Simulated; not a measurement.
# IrLiGa2, LDA: a self-consistent calculation at fixed positions

Program: an electronic-structure code (development build), plane waves with its own PAW datasets. The cell is strained, with displaced atoms. It was generated, and needn't be a real material.

## Input

Lengths are in Å, energies in eV and positions fractional. Keys for the starting density, mixing and convergence are left out.

```yaml
crystal:
  lattice:
    - [0.01786, 3.016068, 3.09475]
    - [3.053162, 0.016548, 3.096061]
    - [3.132543, 3.09676, -0.062833]
  atoms:
    - { symbol: Ir, position: [0.014325, 0.012999, 0.030518], spin: 1, spin_axis: [1.0, 0.0, 0.0] }
    - { symbol: Li, position: [0.445588, 0.512126, 0.510434] }
    - { symbol: Ga, position: [0.275873, 0.226793, 0.241801] }
    - { symbol: Ga, position: [0.750602, 0.721724, 0.764102] }
kpoints:
  mp_grid: { grid: [5, 5, 5], shift: [0.5, 0.5, 0.5] }
magnetization:
  noncollinear: true
  spin_orbit: false
  spin_spiral: { q: [0.5, 0.0, 0.0] }
scf:
  occupations: { method: fermi_dirac }
hamiltonian:
  pseudopotentials: { kind: paw }
  xc: lda
basis:
  ecutwfc: 420
```

## Result

- Free energy: -19280.6758 eV per cell, -4820.1690 eV per atom (its zero depends on the PAW datasets)
- Energy extrapolated to zero smearing: -19280.6485 eV per cell
- Valence electrons: 46
- k-points at the start of the run: 63
- Spin: spinor wavefunctions, with every site's spin moment under 0.01 μB

Electrons near each atom are the smooth valence density's integral over a sphere (radii in Å: Ir 1.40, Li 1.40, Ga 1.40). The spheres may overlap, only waves up to 11 Å⁻¹ are summed, and the values aren't ionic charges.

| Atom | Electrons |
|---|---|
| Ir 1 | 16.09 |
| Li 2 | 3.03 |
| Ga 3 | 12.22 |
| Ga 4 | 12.19 |

Long-wave Fourier components of the smooth valence density, as its integral over the cell times exp(-iG·r), in electrons:

| h k l | d, Å | Re | Im |
|---|---|---|---|
| 0 0 1 | 3.649 | 10.9 | -2.16 |
| 1 1 1 | 3.553 | 9.28 | -4.56 |
| 0 1 0 | 3.526 | 9.11 | -0.85 |
| 1 0 0 | 3.523 | 7.97 | -1.62 |
| 1 1 0 | 3.126 | -6.34 | -2.74 |
| 0 1 1 | 3.082 | -6.48 | -5.70 |
| 1 0 1 | 3.046 | -6.67 | -0.44 |
| 1 0 -1 | 2.216 | 22.9 | 0.34 |
| 0 1 -1 | 2.204 | 22.8 | 3.38 |
| 1 1 2 | 2.202 | 22.1 | -2.66 |
| 1 2 1 | 2.174 | 21.8 | 0.64 |
| 2 1 1 | 2.160 | 21.6 | -2.35 |
| 1 -1 0 | 2.134 | 21.7 | -2.96 |
| 1 1 -1 | 1.905 | 1.57 | -0.63 |

This state isn't known to be the ground state.
